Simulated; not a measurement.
# Nb7O24K8, r2SCAN: a self-consistent calculation at fixed positions

Program: an electronic-structure code (development build), plane waves with its own PAW datasets. The cell is a crystal's, with a point defect. It was generated, and needn't be a real material.

## Input

Lengths are in Å, energies in eV and positions fractional. Keys for the starting density, mixing and convergence are left out.

```yaml
crystal:
  lattice:
    - [8.02646998, 0.0, 0.0]
    - [0.0, 8.02646998, 0.0]
    - [0.0, 0.0, 8.02646998]
  atoms:
    - { symbol: Nb, position: [0.0, 0.0, 0.5] }
    - { symbol: Nb, position: [0.0, 0.5, 0.0] }
    - { symbol: Nb, position: [0.0, 0.5, 0.5] }
    - { symbol: Nb, position: [0.5, 0.0, 0.0] }
    - { symbol: Nb, position: [0.5, 0.0, 0.5] }
    - { symbol: Nb, position: [0.5, 0.5, 0.0] }
    - { symbol: Nb, position: [0.5, 0.5, 0.5] }
    - { symbol: O, position: [0.25, 0.0, 0.0], spin: 1.0 }
    - { symbol: O, position: [0.25, 0.0, 0.5] }
    - { symbol: O, position: [0.25, 0.5, 0.0] }
    - { symbol: O, position: [0.25, 0.5, 0.5] }
    - { symbol: O, position: [0.75, 0.0, 0.0], spin: 1.0 }
    - { symbol: O, position: [0.75, 0.0, 0.5] }
    - { symbol: O, position: [0.75, 0.5, 0.0] }
    - { symbol: O, position: [0.75, 0.5, 0.5] }
    - { symbol: O, position: [0.0, 0.25, 0.0], spin: 1.0 }
    - { symbol: O, position: [0.0, 0.25, 0.5] }
    - { symbol: O, position: [0.0, 0.75, 0.0], spin: 1.0 }
    - { symbol: O, position: [0.0, 0.75, 0.5] }
    - { symbol: O, position: [0.5, 0.25, 0.0] }
    - { symbol: O, position: [0.5, 0.25, 0.5] }
    - { symbol: O, position: [0.5, 0.75, 0.0] }
    - { symbol: O, position: [0.5, 0.75, 0.5] }
    - { symbol: O, position: [0.0, 0.0, 0.25], spin: 1.0 }
    - { symbol: O, position: [0.0, 0.0, 0.75], spin: 1.0 }
    - { symbol: O, position: [0.0, 0.5, 0.25] }
    - { symbol: O, position: [0.0, 0.5, 0.75] }
    - { symbol: O, position: [0.5, 0.0, 0.25] }
    - { symbol: O, position: [0.5, 0.0, 0.75] }
    - { symbol: O, position: [0.5, 0.5, 0.25] }
    - { symbol: O, position: [0.5, 0.5, 0.75] }
    - { symbol: K, position: [0.25, 0.25, 0.25] }
    - { symbol: K, position: [0.25, 0.25, 0.75] }
    - { symbol: K, position: [0.25, 0.75, 0.25] }
    - { symbol: K, position: [0.25, 0.75, 0.75] }
    - { symbol: K, position: [0.75, 0.25, 0.25] }
    - { symbol: K, position: [0.75, 0.25, 0.75] }
    - { symbol: K, position: [0.75, 0.75, 0.25] }
    - { symbol: K, position: [0.75, 0.75, 0.75] }
kpoints:
  mp_grid: { grid: [3, 3, 3], shift: [0.0, 0.0, 0.0] }
magnetization:
  spin_polarized: true
scf:
  occupations: { method: fermi_dirac }
hamiltonian:
  pseudopotentials: { kind: paw }
  xc: r2scan
basis:
  ecutwfc: 500
total_charge: -2
```

## Result

- Free energy: -57945.3603 eV per cell, -1485.7785 eV per atom (its zero depends on the PAW datasets)
- Energy extrapolated to zero smearing: -57945.2774 eV per cell
- Valence electrons: 309
- k-points at the start of the run: 4
- Spin: collinear

Electrons near each atom are the smooth valence density's integral over a sphere (radii in Å: Nb 1.40, O 0.95, K 1.40). The spheres may overlap, only waves up to 11 Å⁻¹ are summed, and the values aren't ionic charges. The spin moments are the program's own, from other spheres that don't overlap.

| Atom | Electrons | Spin moment, μB |
|---|---|---|
| Nb 1 | 11.89 | -0.04 |
| Nb 2 | 11.89 | -0.04 |
| Nb 3 | 11.85 | -0.01 |
| Nb 4 | 11.89 | -0.04 |
| Nb 5 | 11.85 | -0.01 |
| Nb 6 | 11.85 | -0.01 |
| Nb 7 | 11.84 | 0.00 |
| O 8 | 5.52 | 0.48 |
| O 9 | 5.79 | 0.01 |
| O 10 | 5.79 | 0.01 |
| O 11 | 5.79 | 0.00 |
| O 12 | 5.52 | 0.48 |
| O 13 | 5.79 | 0.01 |
| O 14 | 5.79 | 0.01 |
| O 15 | 5.79 | 0.00 |
| O 16 | 5.52 | 0.48 |
| O 17 | 5.79 | 0.01 |
| O 18 | 5.52 | 0.48 |
| O 19 | 5.79 | 0.01 |
| O 20 | 5.79 | 0.01 |
| O 21 | 5.79 | 0.00 |
| O 22 | 5.79 | 0.01 |
| O 23 | 5.79 | 0.00 |
| O 24 | 5.52 | 0.48 |
| O 25 | 5.52 | 0.48 |
| O 26 | 5.79 | 0.01 |
| O 27 | 5.79 | 0.01 |
| O 28 | 5.79 | 0.01 |
| O 29 | 5.79 | 0.01 |
| O 30 | 5.79 | 0.00 |
| O 31 | 5.79 | 0.00 |
| K 32 | 7.94 | 0.00 |
| K 33 | 7.94 | 0.00 |
| K 34 | 7.94 | 0.00 |
| K 35 | 7.94 | 0.00 |
| K 36 | 7.94 | 0.00 |
| K 37 | 7.94 | 0.00 |
| K 38 | 7.94 | 0.00 |
| K 39 | 7.94 | 0.00 |

Long-wave Fourier components of the smooth valence density, as its integral over the cell times exp(-iG·r), in electrons:

| h k l | d, Å | Re | Im |
|---|---|---|---|
| 0 0 1 | 8.027 | -11.3 | 0.00 |
| 0 1 0 | 8.027 | -11.3 | 0.00 |
| 1 0 0 | 8.027 | -11.3 | 0.00 |
| 0 1 1 | 5.676 | -10.2 | 0.00 |
| 0 1 -1 | 5.676 | -10.2 | 0.00 |
| 1 0 1 | 5.676 | -10.2 | 0.00 |
| 1 0 -1 | 5.676 | -10.2 | 0.00 |
| 1 1 0 | 5.676 | -10.2 | 0.00 |
| 1 -1 0 | 5.676 | -10.2 | 0.00 |
| 1 1 1 | 4.634 | -9.30 | 0.00 |
| 1 1 -1 | 4.634 | -9.30 | 0.00 |
| 1 -1 1 | 4.634 | -9.30 | 0.00 |
| 1 -1 -1 | 4.634 | -9.30 | 0.00 |
| 0 0 2 | 4.013 | 50.5 | 0.00 |

This state isn't known to be the ground state.
